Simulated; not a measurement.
# RbCd4Au2, revPBE: a self-consistent calculation at fixed positions

Program: an electronic-structure code (development build), plane waves with its own PAW datasets. The system is an isolated atom, molecule or cluster in a periodic box.

## Input

Lengths are in Å, energies in eV and positions fractional. Keys for the starting density, mixing and convergence are left out.

```yaml
crystal:
  lattice:
    - [19.573655, 0.0, 0.0]
    - [0.0, 19.573655, 0.0]
    - [0.0, 0.0, 19.573655]
  atoms:
    - { symbol: Rb, position: [0.5, 0.5, 0.5] }
    - { symbol: Cd, position: [0.659072136, 0.5, 0.507907471] }
    - { symbol: Au, position: [0.666015129, 0.5, 0.617701996] }
    - { symbol: Cd, position: [0.672958122, 0.5, 0.727496521] }
    - { symbol: Cd, position: [0.400717692, 0.590237915, 0.599642223] }
    - { symbol: Au, position: [0.479156261, 0.669875592, 0.617701996] }
    - { symbol: Cd, position: [0.55759483, 0.590237915, 0.63576177] }
kpoints:
  mp_grid: { grid: [1, 1, 1], shift: [0.0, 0.0, 0.0] }
magnetization:
  spin_polarized: false
scf:
  occupations: { method: fermi_dirac }
  lower_state_search: "off"
hamiltonian:
  pseudopotentials: { kind: paw }
  xc: revpbe
total_charge: 1
basis:
  ecutwfc: 420
```

## Result

- Free energy: -62618.4974 eV per cell, -8945.4996 eV per atom (its zero depends on the PAW datasets)
- Energy extrapolated to zero smearing: -62618.3979 eV per cell
- Valence electrons: 126
- k-points at the start of the run: 1
- Spin: not polarised

Electrons near each atom are the smooth valence density's integral over a sphere (radii in Å: Rb 1.40, Cd 1.40, Au 1.40). The spheres may overlap, only waves up to 11 Å⁻¹ are summed, and the values aren't ionic charges.

| Atom | Electrons |
|---|---|
| Rb 1 | 7.46 |
| Cd 2 | 19.11 |
| Au 3 | 18.47 |
| Cd 4 | 19.05 |
| Cd 5 | 19.03 |
| Au 6 | 18.27 |
| Cd 7 | 19.07 |

Long-wave Fourier components of the smooth valence density, as its integral over the cell times exp(-iG·r), in electrons:

| h k l | d, Å | Re | Im |
|---|---|---|---|
| 0 0 1 | 19.574 | -87.4 | 72.1 |
| 0 1 0 | 19.574 | -109 | 37.6 |
| 1 0 0 | 19.574 | -90.5 | 43.1 |
| 0 1 1 | 13.841 | 49.9 | -88.2 |
| 0 1 -1 | 13.841 | 99.8 | 33.4 |
| 1 0 1 | 13.841 | 39.8 | -75.4 |
| 1 0 -1 | 13.841 | 90.8 | 27.0 |
| 1 1 0 | 13.841 | 79.2 | -79.0 |
| 1 -1 0 | 13.841 | 70.1 | -10.1 |
| 1 1 1 | 11.301 | -8.54 | 93.4 |
| 1 1 -1 | 11.301 | -107 | 7.58 |
| 1 -1 1 | 11.301 | -46.4 | 39.1 |
| 1 -1 -1 | 11.301 | -53.0 | -38.0 |
| 0 0 2 | 9.787 | 15.4 | -80.6 |

This state isn't known to be the ground state.
